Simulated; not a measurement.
# Tl8Ti4, PBE: a self-consistent calculation at fixed positions

Program: an electronic-structure code (development build), plane waves with its own PAW datasets. The cell is a known structure type with other elements put in, then strained and with its atoms displaced. It was generated, and needn't be a real material.

## Input

Lengths are in Å, energies in eV and positions fractional. Keys for the starting density, mixing and convergence are left out.

```yaml
crystal:
  lattice:
    - [-5.740223, 0.012005, -0.008373]
    - [2.884262, 0.236276, 9.600782]
    - [2.859372, 5.076583, 0.132431]
  atoms:
    - { symbol: Tl, position: [0.008146, 0.065877, 0.237489] }
    - { symbol: Tl, position: [0.200473, 0.415032, 0.204256] }
    - { symbol: Tl, position: [0.94302, 0.930589, 0.754863] }
    - { symbol: Tl, position: [0.776962, 0.577494, 0.774652] }
    - { symbol: Tl, position: [0.474178, 0.283091, 0.91853] }
    - { symbol: Tl, position: [0.825889, 0.23697, 0.630327] }
    - { symbol: Tl, position: [0.553217, 0.763877, 0.094802] }
    - { symbol: Tl, position: [0.268936, 0.738653, 0.470679] }
    - { symbol: Ti, position: [0.533925, 0.003315, 0.277664] }
    - { symbol: Ti, position: [0.739124, 0.491986, 0.248701] }
    - { symbol: Ti, position: [0.509184, 0.996328, 0.778787] }
    - { symbol: Ti, position: [0.255252, 0.502148, 0.731562] }
kpoints:
  mp_grid: { grid: [4, 2, 4], shift: [0.5, 0.0, 0.5] }
magnetization:
  spin_polarized: false
scf:
  occupations: { method: gaussian, width: 0.057 }
  lower_state_search: "off"
hamiltonian:
  pseudopotentials: { kind: paw }
  xc: pbe
basis:
  ecutwfc: 420
```

## Result

- Free energy: -101547.7544 eV per cell, -8462.3129 eV per atom (its zero depends on the PAW datasets)
- Energy extrapolated to zero smearing: -101547.7419 eV per cell
- Valence electrons: 152
- k-points at the start of the run: 16
- Spin: not polarised

Electrons near each atom are the smooth valence density's integral over a sphere (radii in Å: Tl 1.40, Ti 1.40). The spheres may overlap, only waves up to 11 Å⁻¹ are summed, and the values aren't ionic charges.

| Atom | Electrons |
|---|---|
| Tl 1 | 11.41 |
| Tl 2 | 11.36 |
| Tl 3 | 11.40 |
| Tl 4 | 11.39 |
| Tl 5 | 11.44 |
| Tl 6 | 11.39 |
| Tl 7 | 11.40 |
| Tl 8 | 11.43 |
| Ti 9 | 10.83 |
| Ti 10 | 10.80 |
| Ti 11 | 10.86 |
| Ti 12 | 10.97 |

Long-wave Fourier components of the smooth valence density, as its integral over the cell times exp(-iG·r), in electrons:

| h k l | d, Å | Re | Im |
|---|---|---|---|
| 0 1 0 | 9.587 | -0.37 | -0.41 |
| 0 0 1 | 5.078 | 4.92 | 5.11 |
| 1 0 0 | 4.870 | -12.0 | 6.48 |
| 1 -1 -1 | 4.860 | 11.4 | -2.89 |
| 1 -1 0 | 4.818 | -6.41 | 13.2 |
| 1 0 -1 | 4.795 | -8.49 | 2.50 |
| 0 2 0 | 4.794 | 23.5 | 4.22 |
| 0 1 1 | 4.584 | -1.84 | -5.27 |
| 0 1 -1 | 4.396 | -3.13 | -2.66 |
| 1 -2 -1 | 3.986 | -7.06 | 5.03 |
| 1 1 0 | 3.984 | -0.03 | 0.60 |
| 1 -2 0 | 3.900 | -2.54 | 8.73 |
| 1 1 -1 | 3.881 | 1.12 | -2.16 |
| 0 2 1 | 3.577 | 3.52 | 3.96 |

This state isn't known to be the ground state.
